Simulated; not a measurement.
# Mn2Ni4O8, r2SCAN: a self-consistent calculation at fixed positions

Program: an electronic-structure code (development build), plane waves with its own PAW datasets. The cell is a known structure type with other elements put in, at an estimated volume. It was generated, and needn't be a real material.

## Input

Lengths are in Å, energies in eV and positions fractional. Keys for the starting density, mixing and convergence are left out.

```yaml
crystal:
  lattice:
    - [0.0, 4.14603269, 4.14603269]
    - [4.14603269, 0.0, 4.14603269]
    - [4.14603269, 4.14603269, 0.0]
  atoms:
    - { symbol: Mn, position: [0.0, 0.0, 0.0] }
    - { symbol: Mn, position: [0.25, 0.25, 0.25] }
    - { symbol: Ni, position: [0.625, 0.625, 0.625] }
    - { symbol: Ni, position: [0.125, 0.625, 0.625] }
    - { symbol: Ni, position: [0.625, 0.625, 0.125] }
    - { symbol: Ni, position: [0.625, 0.125, 0.625] }
    - { symbol: O, position: [0.389, 0.389, 0.389] }
    - { symbol: O, position: [0.417, 0.861, 0.861] }
    - { symbol: O, position: [0.389, 0.389, 0.833] }
    - { symbol: O, position: [0.861, 0.417, 0.861] }
    - { symbol: O, position: [0.833, 0.389, 0.389] }
    - { symbol: O, position: [0.861, 0.861, 0.861] }
    - { symbol: O, position: [0.389, 0.833, 0.389] }
    - { symbol: O, position: [0.861, 0.861, 0.417] }
kpoints:
  mp_grid: { grid: [4, 4, 4], shift: [0.0, 0.0, 0.0] }
magnetization:
  spin_polarized: false
scf:
  occupations: { method: fermi_dirac, width: 0.1233 }
  lower_state_search: "off"
hamiltonian:
  pseudopotentials: { kind: paw }
  xc: r2scan
total_charge: -2
basis:
  ecutwfc: 500
```

## Result

- Free energy: -35706.4941 eV per cell, -2550.4639 eV per atom (its zero depends on the PAW datasets)
- Energy extrapolated to zero smearing: -35706.1932 eV per cell
- Valence electrons: 152
- k-points at the start of the run: 8
- Spin: not polarised

Electrons near each atom are the smooth valence density's integral over a sphere (radii in Å: Mn 1.40, Ni 1.38, O 0.95). The spheres may overlap, only waves up to 11 Å⁻¹ are summed, and the values aren't ionic charges.

| Atom | Electrons |
|---|---|
| Mn 1 | 14.77 |
| Mn 2 | 14.77 |
| Ni 3 | 18.49 |
| Ni 4 | 18.49 |
| Ni 5 | 18.49 |
| Ni 6 | 18.49 |
| O 7 | 5.75 |
| O 8 | 5.75 |
| O 9 | 5.75 |
| O 10 | 5.75 |
| O 11 | 5.75 |
| O 12 | 5.75 |
| O 13 | 5.75 |
| O 14 | 5.75 |

Long-wave Fourier components of the smooth valence density, as its integral over the cell times exp(-iG·r), in electrons:

| h k l | d, Å | Re | Im |
|---|---|---|---|
| 0 0 1 | 4.787 | -13.7 | 13.7 |
| 0 1 0 | 4.787 | -13.7 | 13.7 |
| 1 0 0 | 4.787 | -13.7 | 13.7 |
| 1 1 1 | 4.787 | -13.7 | -13.7 |
| 0 1 -1 | 2.932 | 21.5 | 0.00 |
| 1 0 -1 | 2.932 | 21.5 | 0.00 |
| 1 1 2 | 2.932 | 21.5 | 0.00 |
| 1 2 1 | 2.932 | 21.5 | 0.00 |
| 1 -1 0 | 2.932 | 21.5 | 0.00 |
| 2 1 1 | 2.932 | 21.5 | 0.00 |
| 0 1 2 | 2.500 | 25.7 | 25.7 |
| 0 2 1 | 2.500 | 25.7 | 25.7 |
| 1 0 2 | 2.500 | 25.7 | 25.7 |
| 1 1 -1 | 2.500 | 25.7 | -25.7 |

This state isn't known to be the ground state.
